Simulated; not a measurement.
# Re2Pb2Cl2O8, r2SCAN: a self-consistent calculation at fixed positions

Program: an electronic-structure code (development build), plane waves with its own PAW datasets. The cell is strained, with displaced atoms. It was generated, and needn't be a real material.

## Input

Lengths are in Å, energies in eV and positions fractional. Keys for the starting density, mixing and convergence are left out.

```yaml
crystal:
  lattice:
    - [5.886463, 0.248702, 0.097557]
    - [0.413287, 9.628607, 0.109598]
    - [0.076699, 0.051851, 4.520872]
  atoms:
    - { symbol: Re, position: [0.027221, 0.134982, 0.243565] }
    - { symbol: Re, position: [0.529036, 0.872787, 0.708494] }
    - { symbol: Pb, position: [0.517881, 0.32563, 0.73254] }
    - { symbol: Pb, position: [0.988232, 0.662452, 0.243794] }
    - { symbol: Cl, position: [0.537208, 0.545868, 0.18108] }
    - { symbol: Cl, position: [0.973348, 0.438824, 0.676181] }
    - { symbol: O, position: [0.009316, 0.960574, 0.114409] }
    - { symbol: O, position: [0.496505, 0.045753, 0.64458] }
    - { symbol: O, position: [0.263739, 0.236345, 0.142943] }
    - { symbol: O, position: [0.229889, 0.782619, 0.565528] }
    - { symbol: O, position: [0.751182, 0.259603, 0.163102] }
    - { symbol: O, position: [0.782821, 0.764129, 0.665803] }
    - { symbol: O, position: [0.993482, 0.143968, 0.6628] }
    - { symbol: O, position: [0.506357, 0.880172, 0.139583] }
kpoints:
  mp_grid: { grid: [3, 2, 4], shift: [0.5, 0.0, 0.5] }
magnetization:
  spin_polarized: false
scf:
  occupations: { method: gaussian, width: 0.1929 }
  lower_state_search: "off"
hamiltonian:
  pseudopotentials: { kind: paw }
  xc: r2scan
basis:
  ecutwfc: 500
```

## Result

- Free energy: -52315.6109 eV per cell, -3736.8293 eV per atom (its zero depends on the PAW datasets)
- Energy extrapolated to zero smearing: -52315.6109 eV per cell
- Valence electrons: 120
- k-points at the start of the run: 12
- Spin: not polarised

Electrons near each atom are the smooth valence density's integral over a sphere (radii in Å: Re 1.40, Pb 1.40, Cl 1.28, O 0.95). The spheres may overlap, only waves up to 11 Å⁻¹ are summed, and the values aren't ionic charges.

| Atom | Electrons |
|---|---|
| Re 1 | 14.23 |
| Re 2 | 14.51 |
| Pb 3 | 11.68 |
| Pb 4 | 11.70 |
| Cl 5 | 6.19 |
| Cl 6 | 6.20 |
| O 7 | 5.62 |
| O 8 | 5.79 |
| O 9 | 5.66 |
| O 10 | 5.45 |
| O 11 | 5.55 |
| O 12 | 5.74 |
| O 13 | 5.57 |
| O 14 | 5.53 |

Long-wave Fourier components of the smooth valence density, as its integral over the cell times exp(-iG·r), in electrons:

| h k l | d, Å | Re | Im |
|---|---|---|---|
| 0 1 0 | 9.601 | 14.7 | -2.44 |
| 1 0 0 | 5.868 | 1.60 | 4.50 |
| 1 1 0 | 5.206 | -3.71 | -9.17 |
| 1 -1 0 | 4.829 | 1.01 | 0.12 |
| 0 2 0 | 4.801 | -16.6 | 2.74 |
| 0 0 1 | 4.518 | -3.29 | -1.38 |
| 0 1 1 | 4.121 | -2.88 | -4.20 |
| 0 1 -1 | 4.056 | 1.33 | -8.46 |
| 1 2 0 | 3.880 | -6.60 | -33.2 |
| 1 0 1 | 3.637 | -5.26 | -24.3 |
| 1 -2 0 | 3.571 | 0.93 | 31.6 |
| 1 0 -1 | 3.526 | 5.02 | 25.7 |
| 1 1 1 | 3.482 | 0.47 | -12.6 |
| 1 1 -1 | 3.347 | 7.74 | 12.0 |

This state isn't known to be the ground state.
